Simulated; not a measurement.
# Tb2Pt4, PBE: a self-consistent calculation at fixed positions

Program: an electronic-structure code (development build), plane waves with its own PAW datasets. The cell matches entry 1523487 of the Crystallography Open Database, at 1.047 times its volume per atom.

## Input

Lengths are in Å, energies in eV and positions fractional. Keys for the starting density, mixing and convergence are left out.

```yaml
crystal:
  lattice:
    - [0.0, 3.864531, 3.864531]
    - [3.864531, 0.0, 3.864531]
    - [3.864531, 3.864531, 0.0]
  atoms:
    - { symbol: Tb, position: [0.0, 0.0, 0.0] }
    - { symbol: Tb, position: [0.25, 0.25, 0.25] }
    - { symbol: Pt, position: [0.625, 0.625, 0.625] }
    - { symbol: Pt, position: [0.125, 0.625, 0.625] }
    - { symbol: Pt, position: [0.625, 0.625, 0.125] }
    - { symbol: Pt, position: [0.625, 0.125, 0.625] }
kpoints:
  mp_grid: { grid: [4, 4, 4], shift: [0.0, 0.0, 0.0] }
magnetization:
  spin_polarized: false
scf:
  occupations: { method: fermi_dirac }
  lower_state_search: "off"
hamiltonian:
  pseudopotentials: { kind: paw }
  xc: pbe
basis:
  ecutwfc: 420
```

## Result

- Free energy: -69976.0215 eV per cell, -11662.6703 eV per atom (its zero depends on the PAW datasets)
- Energy extrapolated to zero smearing: -69975.1601 eV per cell
- Valence electrons: 110
- k-points at the start of the run: 8
- Spin: not polarised

Electrons near each atom are the smooth valence density's integral over a sphere (radii in Å: Tb 1.40, Pt 1.40). The spheres may overlap, only waves up to 11 Å⁻¹ are summed, and the values aren't ionic charges.

| Atom | Electrons |
|---|---|
| Tb 1 | 16.89 |
| Tb 2 | 16.89 |
| Pt 3 | 17.06 |
| Pt 4 | 17.06 |
| Pt 5 | 17.06 |
| Pt 6 | 17.06 |

Long-wave Fourier components of the smooth valence density, as its integral over the cell times exp(-iG·r), in electrons:

| h k l | d, Å | Re | Im |
|---|---|---|---|
| 0 0 1 | 4.462 | -5.33 | 5.33 |
| 0 1 0 | 4.462 | -5.33 | 5.33 |
| 1 0 0 | 4.462 | -5.33 | 5.33 |
| 1 1 1 | 4.462 | -5.33 | -5.33 |
| 0 1 -1 | 2.733 | 21.5 | 0.00 |
| 1 0 -1 | 2.733 | 21.5 | 0.00 |
| 1 1 2 | 2.733 | 21.5 | 0.00 |
| 1 2 1 | 2.733 | 21.5 | 0.00 |
| 1 -1 0 | 2.733 | 21.5 | 0.00 |
| 2 1 1 | 2.733 | 21.5 | 0.00 |
| 0 1 2 | 2.330 | 20.8 | 20.8 |
| 0 2 1 | 2.330 | 20.8 | 20.8 |
| 1 0 2 | 2.330 | 20.8 | 20.8 |
| 1 1 -1 | 2.330 | 20.8 | -20.8 |

This state isn't known to be the ground state.
